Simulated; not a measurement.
# Zn4Si2O7, r2SCAN: a self-consistent calculation at fixed positions

Program: an electronic-structure code (development build), plane waves with its own PAW datasets. The cell is a crystal's, with a point defect. It was generated, and needn't be a real material.

## Input

Lengths are in Å, energies in eV and positions fractional. Keys for the starting density, mixing and convergence are left out.

```yaml
crystal:
  lattice:
    - [-3.520774, 3.575076, 3.204958]
    - [3.508993, -3.579948, 3.197469]
    - [3.568603, 3.627777, -3.21024]
  atoms:
    - { symbol: Zn, position: [0.384042, 0.292394, 0.414674] }
    - { symbol: Zn, position: [0.722355, 0.126943, 0.087815] }
    - { symbol: Zn, position: [0.884899, 0.969412, 0.604967] }
    - { symbol: Zn, position: [0.017743, 0.620346, 0.905519] }
    - { symbol: Si, position: [0.499808, 0.502042, 0.990501] }
    - { symbol: Si, position: [0.256717, 0.765005, 0.50001] }
    - { symbol: O, position: [0.624367, 0.44354, 0.805369] }
    - { symbol: O, position: [0.548622, 0.349616, 0.181181] }
    - { symbol: O, position: [0.627778, 0.813893, 0.193377] }
    - { symbol: O, position: [0.166509, 0.371168, 0.810777] }
    - { symbol: O, position: [0.192466, 0.869224, 0.295068] }
    - { symbol: O, position: [0.097708, 0.798573, 0.675457] }
    - { symbol: O, position: [0.596423, 0.913749, 0.728884] }
kpoints:
  mp_grid: { grid: [4, 4, 4], shift: [0.0, 0.0, 0.5] }
magnetization:
  spin_polarized: false
scf:
  occupations: { method: cold, width: 0.051 }
  lower_state_search: "off"
hamiltonian:
  pseudopotentials: { kind: paw }
  xc: r2scan
basis:
  ecutwfc: 500
```

## Result

- Free energy: -18567.2587 eV per cell, -1428.2507 eV per atom (its zero depends on the PAW datasets)
- Energy extrapolated to zero smearing: -18567.2587 eV per cell
- Valence electrons: 98
- k-points at the start of the run: 32
- Spin: not polarised

Electrons near each atom are the smooth valence density's integral over a sphere (radii in Å: Zn 1.40, Si 1.40, O 0.95). The spheres may overlap, only waves up to 11 Å⁻¹ are summed, and the values aren't ionic charges.

| Atom | Electrons |
|---|---|
| Zn 1 | 11.32 |
| Zn 2 | 11.47 |
| Zn 3 | 11.58 |
| Zn 4 | 11.56 |
| Si 5 | 7.68 |
| Si 6 | 6.05 |
| O 7 | 5.96 |
| O 8 | 5.83 |
| O 9 | 5.90 |
| O 10 | 5.87 |
| O 11 | 5.91 |
| O 12 | 5.88 |
| O 13 | 5.83 |

Long-wave Fourier components of the smooth valence density, as its integral over the cell times exp(-iG·r), in electrons:

| h k l | d, Å | Re | Im |
|---|---|---|---|
| 0 0 1 | 5.082 | 3.68 | 6.57 |
| 1 -1 0 | 5.014 | 2.15 | -5.66 |
| 0 1 -1 | 4.789 | -2.77 | 3.45 |
| 1 0 0 | 4.782 | -2.11 | 6.01 |
| 1 0 -1 | 4.756 | 0.33 | -5.34 |
| 0 1 0 | 4.739 | 4.86 | 0.81 |
| 1 -1 1 | 3.601 | -22.5 | 2.79 |
| 1 -1 -1 | 3.538 | -14.0 | 3.43 |
| 1 1 -1 | 3.201 | -0.58 | 4.34 |
| 0 1 -2 | 2.885 | -4.08 | 17.2 |
| 1 0 1 | 2.878 | -0.45 | 26.7 |
| 1 0 -2 | 2.862 | -16.6 | -0.16 |
| 2 -1 0 | 2.857 | -23.8 | -2.70 |
| 1 -2 1 | 2.857 | -18.1 | -3.71 |

This state isn't known to be the ground state.
